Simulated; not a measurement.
# CrSe, PBEsol +U with spin-orbit coupling: a self-consistent calculation at fixed positions

Program: an electronic-structure code (development build), plane waves with its own PAW datasets. The cell is a known structure type with other elements put in, at an estimated volume, with no exact symmetry. It was generated, and needn't be a real material.

## Input

Lengths are in Å, energies in eV and positions fractional. Keys for the starting density, mixing and convergence are left out.

```yaml
crystal:
  lattice:
    - [0.0, 2.70830459, 2.70830459]
    - [2.70830459, 0.0, 2.70830459]
    - [2.70830459, 2.70830459, 0.0]
  atoms:
    - { symbol: Cr, position: [0.973804268, 0.994922567, 0.021260807] }
    - { symbol: Se, position: [0.491141715, 0.484352328, 0.505626233] }
kpoints:
  mp_grid: { grid: [6, 6, 6], shift: [0.0, 0.0, 0.0] }
magnetization:
  noncollinear: true
  spin_orbit: true
scf:
  occupations: { method: fermi_dirac }
hamiltonian:
  pseudopotentials: { kind: paw_fr }
  xc: pbesol
  hubbard:
    projectors: all-electron-ortho-atomic
    sites: [{ species: Cr, l: d, u_eff: 4.5 }]
basis:
  ecutwfc: 420
```

## Result

- Free energy: -8769.4166 eV per cell, -4384.7083 eV per atom (its zero depends on the PAW datasets)
- Energy extrapolated to zero smearing: -8769.4166 eV per cell
- Valence electrons: 30
- k-points at the start of the run: 112
- Spin: spinor wavefunctions, with every site's spin moment under 0.01 μB

Electrons near each atom are the smooth valence density's integral over a sphere (radii in Å: Cr 1.40, Se 1.40). The spheres may overlap, only waves up to 11 Å⁻¹ are summed, and the values aren't ionic charges.

| Atom | Electrons |
|---|---|
| Cr 1 | 12.92 |
| Se 2 | 15.13 |

Eigenvalues of the Hubbard occupation matrices (spin and orbital together):

- Cr 1 3d: 0.05 0.05 0.19 0.19 0.19 0.19 0.99 0.99 0.99 0.99

Long-wave Fourier components of the smooth valence density, as the integral over the cell of the density times exp(-iG·r), in electrons:

| h k l | d, Å | Re | Im |
|---|---|---|---|
| 0 0 1 | 3.127 | -1.71 | -0.90 |
| 0 1 0 | 3.127 | -1.58 | -0.81 |
| 1 0 0 | 3.127 | -1.75 | 0.96 |
| 1 1 1 | 3.127 | -1.57 | -0.73 |
| 0 1 1 | 2.708 | 18.7 | -0.26 |
| 1 0 1 | 2.708 | 18.8 | 0.47 |
| 1 1 0 | 2.708 | 18.5 | 3.25 |
| 0 1 -1 | 1.915 | 13.6 | 2.04 |
| 1 0 -1 | 1.915 | 13.5 | 2.55 |
| 1 1 2 | 1.915 | 13.8 | 0.17 |
| 1 -1 0 | 1.915 | 13.7 | 0.53 |
| 1 2 1 | 1.915 | 13.6 | 2.20 |
| 2 1 1 | 1.915 | 13.5 | 2.73 |
| 0 1 2 | 1.633 | -1.18 | -1.36 |

A later search on this cell and these settings reached a lower state, so the state above isn't the ground state.
